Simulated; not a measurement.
# Rb2Cl6V2, a composed functional: a self-consistent calculation at fixed positions

Program: an electronic-structure code (development build), plane waves with its own PAW datasets. The cell is strained, with displaced atoms. It was generated, and needn't be a real material.

## Input

Lengths are in Å, energies in eV and positions fractional. Keys for the starting density, mixing and convergence are left out.

```yaml
crystal:
  lattice:
    - [7.090481, -0.241046, 0.052971]
    - [-3.753992, 6.245324, -0.062396]
    - [0.044962, -0.035197, 6.064485]
  atoms:
    - { symbol: Rb, position: [0.342681, 0.667768, 0.748281] }
    - { symbol: Rb, position: [0.665906, 0.35361, 0.248354] }
    - { symbol: Cl, position: [0.181519, 0.347941, 0.242556] }
    - { symbol: Cl, position: [0.852172, 0.188015, 0.767838] }
    - { symbol: Cl, position: [0.697715, 0.834506, 0.258692] }
    - { symbol: Cl, position: [0.824232, 0.685181, 0.762734] }
    - { symbol: Cl, position: [0.157245, 0.834717, 0.236167] }
    - { symbol: Cl, position: [0.315809, 0.164381, 0.749766] }
    - { symbol: V, position: [0.022184, 0.007179, 0.990707] }
    - { symbol: V, position: [0.008936, 0.008318, 0.481808] }
kpoints:
  mp_grid: { grid: [3, 3, 3], shift: [0.5, 0.0, 0.5] }
magnetization:
  spin_polarized: false
scf:
  occupations: { method: fermi_dirac, width: 0.0286 }
  lower_state_search: "off"
hamiltonian:
  pseudopotentials: { kind: paw }
  xc: { exchange: r2scan, correlation: pbe }
basis:
  ecutwfc: 500
```

## Result

- Free energy: -18905.8973 eV per cell, -1890.5897 eV per atom (its zero depends on the PAW datasets)
- Energy extrapolated to zero smearing: -18905.8827 eV per cell
- Valence electrons: 86
- k-points at the start of the run: 14
- Spin: not polarised

Electrons near each atom are the smooth valence density's integral over a sphere (radii in Å: Rb 1.40, Cl 1.28, V 1.40). The spheres may overlap, only waves up to 11 Å⁻¹ are summed, and the values aren't ionic charges.

| Atom | Electrons |
|---|---|
| Rb 1 | 7.45 |
| Rb 2 | 7.45 |
| Cl 3 | 6.28 |
| Cl 4 | 6.25 |
| Cl 5 | 6.34 |
| Cl 6 | 6.30 |
| Cl 7 | 6.30 |
| Cl 8 | 6.36 |
| V 9 | 12.07 |
| V 10 | 11.97 |

Long-wave Fourier components of the smooth valence density, as its integral over the cell times exp(-iG·r), in electrons:

| h k l | d, Å | Re | Im |
|---|---|---|---|
| 1 -1 0 | 6.314 | 25.4 | -1.30 |
| 0 1 0 | 6.114 | 20.4 | -0.35 |
| 0 0 1 | 6.064 | 1.68 | -0.65 |
| 1 0 0 | 5.953 | 22.7 | -2.08 |
| 1 -1 1 | 4.414 | -3.67 | -2.34 |
| 1 -1 -1 | 4.334 | 3.06 | -0.18 |
| 0 1 -1 | 4.329 | 0.91 | -0.65 |
| 0 1 1 | 4.282 | -0.82 | 0.16 |
| 1 0 1 | 4.262 | 2.86 | -1.58 |
| 1 0 -1 | 4.234 | -0.99 | 0.09 |
| 1 -2 0 | 3.641 | 20.0 | -2.08 |
| 2 -1 0 | 3.539 | 19.7 | -1.40 |
| 1 1 0 | 3.433 | 19.2 | -3.04 |
| 2 -2 0 | 3.157 | 2.93 | -2.82 |

This state isn't known to be the ground state.
